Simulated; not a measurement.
# Ta2Se4Pb2As2Ni2Y, BLYP +U: a self-consistent calculation at fixed positions

Program: an electronic-structure code (development build), plane waves with its own PAW datasets. The cell is a stack of two films. It was generated, and needn't be a real material.

## Input

Lengths are in Å, energies in eV and positions fractional. Keys for the starting density, mixing and convergence are left out.

```yaml
crystal:
  lattice:
    - [3.832928, -0.060375, 0.037835]
    - [-0.731964, -9.69194, -0.158515]
    - [0.085229, 0.128734, 8.446792]
  atoms:
    - { symbol: Ta, position: [0.676315, 0.932105, 0.117457] }
    - { symbol: Ta, position: [0.181167, 0.0501, 0.421895] }
    - { symbol: Se, position: [0.044828, 0.740236, 0.062312] }
    - { symbol: Se, position: [0.635434, 0.841947, 0.378792] }
    - { symbol: Se, position: [0.766331, 0.172585, 0.244497] }
    - { symbol: Se, position: [0.340367, 0.26695, 0.582695] }
    - { symbol: Pb, position: [0.926521, 0.457209, 0.147703] }
    - { symbol: Pb, position: [0.448413, 0.558487, 0.484838] }
    - { symbol: As, position: [0.851764, 0.644527, 0.843393] }
    - { symbol: As, position: [0.909273, 0.88192, 0.813878] }
    - { symbol: Ni, position: [0.383079, 0.008008, 0.837425] }
    - { symbol: Ni, position: [0.402568, 0.522303, 0.834538] }
    - { symbol: "Y", position: [0.926414, 0.272092, 0.80416] }
kpoints:
  mp_grid: { grid: [5, 2, 2], shift: [0.5, 0.0, 0.0] }
magnetization:
  spin_polarized: false
scf:
  occupations: { method: gaussian, width: 0.2007 }
  lower_state_search: "off"
hamiltonian:
  pseudopotentials: { kind: paw }
  xc: blyp
  hubbard:
    projectors: all-electron-ortho-atomic
    sites: [{ species: Ni, l: d, u_eff: 3.99 }]
basis:
  ecutwfc: 420
```

## Result

- Free energy: -90989.2332 eV per cell, -6999.1718 eV per atom (its zero depends on the PAW datasets)
- Energy extrapolated to zero smearing: -90989.1487 eV per cell
- Valence electrons: 195
- k-points at the start of the run: 12
- Spin: not polarised

Electrons near each atom are the smooth valence density's integral over a sphere (radii in Å: Ta 1.40, Se 1.40, Pb 1.40, As 1.40, Ni 1.38, Y 1.40). The spheres may overlap, only waves up to 11 Å⁻¹ are summed, and the values aren't ionic charges.

| Atom | Electrons |
|---|---|
| Ta 1 | 11.26 |
| Ta 2 | 11.00 |
| Se 3 | 15.49 |
| Se 4 | 15.21 |
| Se 5 | 15.17 |
| Se 6 | 15.32 |
| Pb 7 | 11.99 |
| Pb 8 | 11.92 |
| As 9 | 14.77 |
| As 10 | 14.41 |
| Ni 11 | 17.78 |
| Ni 12 | 17.96 |
| Y 13 | 8.95 |

Eigenvalues of the Hubbard occupation matrices (for one spin):

- Ni 11 3d: 0.83 0.88 0.93 0.95 0.96
- Ni 12 3d: 0.86 0.89 0.93 0.94 0.96

Long-wave Fourier components of the smooth valence density, as its integral over the cell times exp(-iG·r), in electrons:

| h k l | d, Å | Re | Im |
|---|---|---|---|
| 0 1 0 | 9.699 | 11.2 | 14.4 |
| 0 0 1 | 8.443 | 18.1 | 15.0 |
| 0 1 -1 | 6.468 | -0.76 | 37.2 |
| 0 1 1 | 6.272 | -6.04 | 11.1 |
| 0 2 0 | 4.849 | 13.5 | -1.20 |
| 0 2 -1 | 4.263 | 7.94 | -10.4 |
| 0 0 2 | 4.221 | -17.2 | 34.3 |
| 0 2 1 | 4.150 | 13.6 | 15.0 |
| 0 1 -2 | 3.915 | 12.0 | -1.02 |
| 0 1 2 | 3.827 | -31.2 | 25.6 |
| 1 0 0 | 3.826 | -3.59 | 8.33 |
| 1 -1 0 | 3.633 | 14.1 | -0.13 |
| 1 0 1 | 3.509 | 52.8 | 6.11 |
| 1 1 0 | 3.489 | -14.9 | 14.9 |

This state isn't known to be the ground state.
